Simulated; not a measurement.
# Ir2S2Cs, a composed functional: a self-consistent calculation at fixed positions

Program: an electronic-structure code (development build), plane waves with its own PAW datasets. The cell is a known structure type with other elements put in, at an estimated volume. It was generated, and needn't be a real material.

## Input

Lengths are in Å, energies in eV and positions fractional. Keys for the starting density, mixing and convergence are left out.

```yaml
crystal:
  lattice:
    - [0.0, 4.129335, 0.0]
    - [4.129335, 0.0, 0.0]
    - [2.064668, 2.064668, -6.953008]
  atoms:
    - { symbol: Ir, position: [0.75, 0.25, 0.5], spin: 1.0 }
    - { symbol: Ir, position: [0.25, 0.75, 0.5], spin: -1.0 }
    - { symbol: S, position: [0.36, 0.36, 0.28] }
    - { symbol: S, position: [0.64, 0.64, 0.72] }
    - { symbol: Cs, position: [0.0, 0.0, 0.0] }
kpoints:
  mp_grid: { grid: [5, 5, 3], shift: [0, 0, 0] }
magnetization:
  spin_polarized: true
scf:
  occupations: { method: gaussian, width: 0.0461 }
hamiltonian:
  pseudopotentials: { kind: paw }
  xc:
    exchange: pbe
    correlation: pbe
    exx: { coeff: 0.391, omega: 0.156 }
basis:
  ecutwfc: 420
```

## Result

- Free energy: -31359.5709 eV per cell, -6271.9142 eV per atom (its zero depends on the PAW datasets)
- Energy extrapolated to zero smearing: -31359.5706 eV per cell
- Valence electrons: 55
- k-points at the start of the run: 24
- Spin: collinear
- Total spin moment of the cell: about -0.1 μB

Electrons near each atom are the smooth valence density's integral over a sphere (radii in Å: Ir 1.40, S 1.32, Cs 1.40). The spheres may overlap, only waves up to 11 Å⁻¹ are summed, and the values aren't ionic charges. The spin moments are the program's own, from other spheres that don't overlap.

| Atom | Electrons | Spin moment, μB |
|---|---|---|
| Ir 1 | 15.76 | 0.52 |
| Ir 2 | 15.76 | -0.55 |
| S 3 | 5.26 | -0.01 |
| S 4 | 5.26 | 0.00 |
| Cs 5 | 6.71 | 0.00 |

Long-wave Fourier components of the smooth valence density, as its integral over the cell times exp(-iG·r), in electrons:

| h k l | d, Å | Re | Im |
|---|---|---|---|
| 0 0 1 | 6.953 | -25.4 | 0.00 |
| 0 1 0 | 3.958 | -0.10 | 0.00 |
| 0 1 1 | 3.958 | -0.10 | 0.00 |
| 1 0 0 | 3.958 | -0.10 | 0.00 |
| 1 0 1 | 3.958 | -0.10 | 0.00 |
| 0 0 2 | 3.477 | 20.4 | 0.00 |
| 0 1 2 | 3.083 | 7.68 | 0.00 |
| 0 1 -1 | 3.083 | 7.68 | 0.00 |
| 1 0 2 | 3.083 | 7.67 | 0.01 |
| 1 0 -1 | 3.083 | 7.67 | -0.01 |
| 1 1 1 | 2.920 | -11.6 | 0.00 |
| 1 -1 0 | 2.920 | -11.6 | 0.00 |
| 1 1 0 | 2.692 | 19.3 | 0.00 |
| 1 1 2 | 2.692 | 19.3 | 0.00 |

This state isn't known to be the ground state.
